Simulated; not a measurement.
# As2Sb2O8, RPBE: a self-consistent calculation at fixed positions

Program: an electronic-structure code (development build), plane waves with its own PAW datasets. The cell is a known structure type with other elements put in, then strained and with its atoms displaced. It was generated, and needn't be a real material.

## Input

Lengths are in Å, energies in eV and positions fractional. Keys for the starting density, mixing and convergence are left out.

```yaml
crystal:
  lattice:
    - [2.708717, 4.087337, 0.022082]
    - [2.733111, -4.103767, -0.000561]
    - [-0.028206, -0.019988, -7.247425]
  atoms:
    - { symbol: As, position: [0.355571, 0.642892, 0.746044] }
    - { symbol: As, position: [0.658782, 0.356339, 0.241832] }
    - { symbol: Sb, position: [0.985917, 0.00297, 0.995622] }
    - { symbol: Sb, position: [0.981506, 0.979031, 0.501219] }
    - { symbol: O, position: [0.708416, 0.767727, 0.754146] }
    - { symbol: O, position: [0.298288, 0.233068, 0.242221] }
    - { symbol: O, position: [0.765109, 0.7085, 0.253569] }
    - { symbol: O, position: [0.241823, 0.301275, 0.741662] }
    - { symbol: O, position: [0.23944, 0.74765, 0.931545] }
    - { symbol: O, position: [0.750485, 0.262839, 0.426658] }
    - { symbol: O, position: [0.755977, 0.247498, 0.073224] }
    - { symbol: O, position: [0.242628, 0.745841, 0.577461] }
kpoints:
  mp_grid: { grid: [4, 4, 3], shift: [0.0, 0.0, 0.5] }
magnetization:
  spin_polarized: false
scf:
  occupations: { method: fermi_dirac, width: 0.085 }
  lower_state_search: "off"
hamiltonian:
  pseudopotentials: { kind: paw }
  xc: rpbe
basis:
  ecutwfc: 420
```

## Result

- Free energy: -27252.3386 eV per cell, -2271.0282 eV per atom (its zero depends on the PAW datasets)
- Energy extrapolated to zero smearing: -27252.3386 eV per cell
- Valence electrons: 108
- k-points at the start of the run: 26
- Spin: not polarised

Electrons near each atom are the smooth valence density's integral over a sphere (radii in Å: As 1.40, Sb 1.40, O 0.95). The spheres may overlap, only waves up to 11 Å⁻¹ are summed, and the values aren't ionic charges.

| Atom | Electrons |
|---|---|
| As 1 | 18.95 |
| As 2 | 19.05 |
| Sb 3 | 13.04 |
| Sb 4 | 12.94 |
| O 5 | 5.96 |
| O 6 | 5.88 |
| O 7 | 5.93 |
| O 8 | 5.99 |
| O 9 | 5.91 |
| O 10 | 6.04 |
| O 11 | 6.17 |
| O 12 | 6.12 |

Long-wave Fourier components of the smooth valence density, as its integral over the cell times exp(-iG·r), in electrons:

| h k l | d, Å | Re | Im |
|---|---|---|---|
| 0 0 1 | 7.247 | 0.51 | 0.43 |
| 0 1 0 | 4.545 | 5.09 | 1.30 |
| 1 0 0 | 4.520 | 7.15 | 2.86 |
| 1 -1 0 | 4.095 | 13.3 | 0.68 |
| 0 1 -1 | 3.857 | 27.5 | -2.11 |
| 1 0 -1 | 3.852 | -27.5 | 0.58 |
| 0 1 1 | 3.845 | -26.3 | -1.93 |
| 1 0 1 | 3.819 | 27.5 | 0.00 |
| 0 0 2 | 3.624 | -9.42 | -2.09 |
| 1 -1 -1 | 3.574 | 27.5 | -0.61 |
| 1 -1 1 | 3.557 | -28.0 | 2.11 |
| 1 0 -2 | 2.841 | 31.1 | 0.04 |
| 0 1 -2 | 2.838 | 31.1 | -0.16 |
| 0 1 2 | 2.829 | 28.4 | 1.86 |

This state isn't known to be the ground state.
